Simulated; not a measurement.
# Ba3As4Zn2, PBE: a self-consistent calculation at fixed positions

Program: an electronic-structure code (development build), plane waves with its own PAW datasets. The cell is a crystal's, with a point defect. It was generated, and needn't be a real material.

## Input

Lengths are in Å, energies in eV and positions fractional. Keys for the starting density, mixing and convergence are left out.

```yaml
crystal:
  lattice:
    - [0.05314, 0.042893, 6.682541]
    - [6.825393, -3.449669, 3.373147]
    - [6.833187, 3.568374, -3.264291]
  atoms:
    - { symbol: Ba, position: [0.675015, 0.968816, 0.327] }
    - { symbol: Ba, position: [0.160916, 0.739491, 0.01581] }
    - { symbol: Ba, position: [0.810969, 0.344779, 0.968623] }
    - { symbol: As, position: [0.349485, 0.74586, 0.434476] }
    - { symbol: As, position: [0.666542, 0.228365, 0.57106] }
    - { symbol: As, position: [0.162862, 0.39323, 0.805594] }
    - { symbol: As, position: [0.855587, 0.588024, 0.222181] }
    - { symbol: Zn, position: [0.286178, 0.502239, 0.515819] }
    - { symbol: Zn, position: [0.756096, 0.47076, 0.524587] }
kpoints:
  mp_grid: { grid: [4, 3, 3], shift: [0.5, 0.0, 0.5] }
magnetization:
  spin_polarized: false
scf:
  occupations: { method: fermi_dirac }
  lower_state_search: "off"
hamiltonian:
  pseudopotentials: { kind: paw }
  xc: pbe
basis:
  ecutwfc: 420
```

## Result

- Free energy: -43915.6377 eV per cell, -4879.5153 eV per atom (its zero depends on the PAW datasets)
- Energy extrapolated to zero smearing: -43915.5043 eV per cell
- Valence electrons: 114
- k-points at the start of the run: 18
- Spin: not polarised

Electrons near each atom are the smooth valence density's integral over a sphere (radii in Å: Ba 1.40, As 1.40, Zn 1.40). The spheres may overlap, only waves up to 11 Å⁻¹ are summed, and the values aren't ionic charges.

| Atom | Electrons |
|---|---|
| Ba 1 | 7.32 |
| Ba 2 | 7.33 |
| Ba 3 | 7.35 |
| As 4 | 14.26 |
| As 5 | 14.13 |
| As 6 | 13.94 |
| As 7 | 13.89 |
| Zn 8 | 11.57 |
| Zn 9 | 11.54 |

Long-wave Fourier components of the smooth valence density, as its integral over the cell times exp(-iG·r), in electrons:

| h k l | d, Å | Re | Im |
|---|---|---|---|
| 0 1 1 | 6.828 | 36.7 | -7.29 |
| 0 0 1 | 6.316 | -28.2 | -3.21 |
| 0 1 0 | 6.228 | -39.7 | -0.33 |
| 1 1 0 | 6.039 | 5.93 | 4.34 |
| 1 0 -1 | 5.965 | 12.2 | -6.78 |
| 1 0 0 | 4.884 | 1.50 | 6.13 |
| 1 1 -1 | 4.822 | -10.3 | -7.88 |
| 1 1 1 | 4.017 | -27.0 | 1.33 |
| 1 0 -2 | 3.940 | -35.2 | -3.24 |
| 1 2 0 | 3.938 | 19.8 | 10.0 |
| 1 -1 -1 | 3.929 | 23.0 | -8.51 |
| 0 1 2 | 3.856 | -16.0 | 3.15 |
| 0 2 1 | 3.796 | -23.4 | 1.04 |
| 1 2 1 | 3.790 | -3.69 | 3.90 |

This state isn't known to be the ground state.
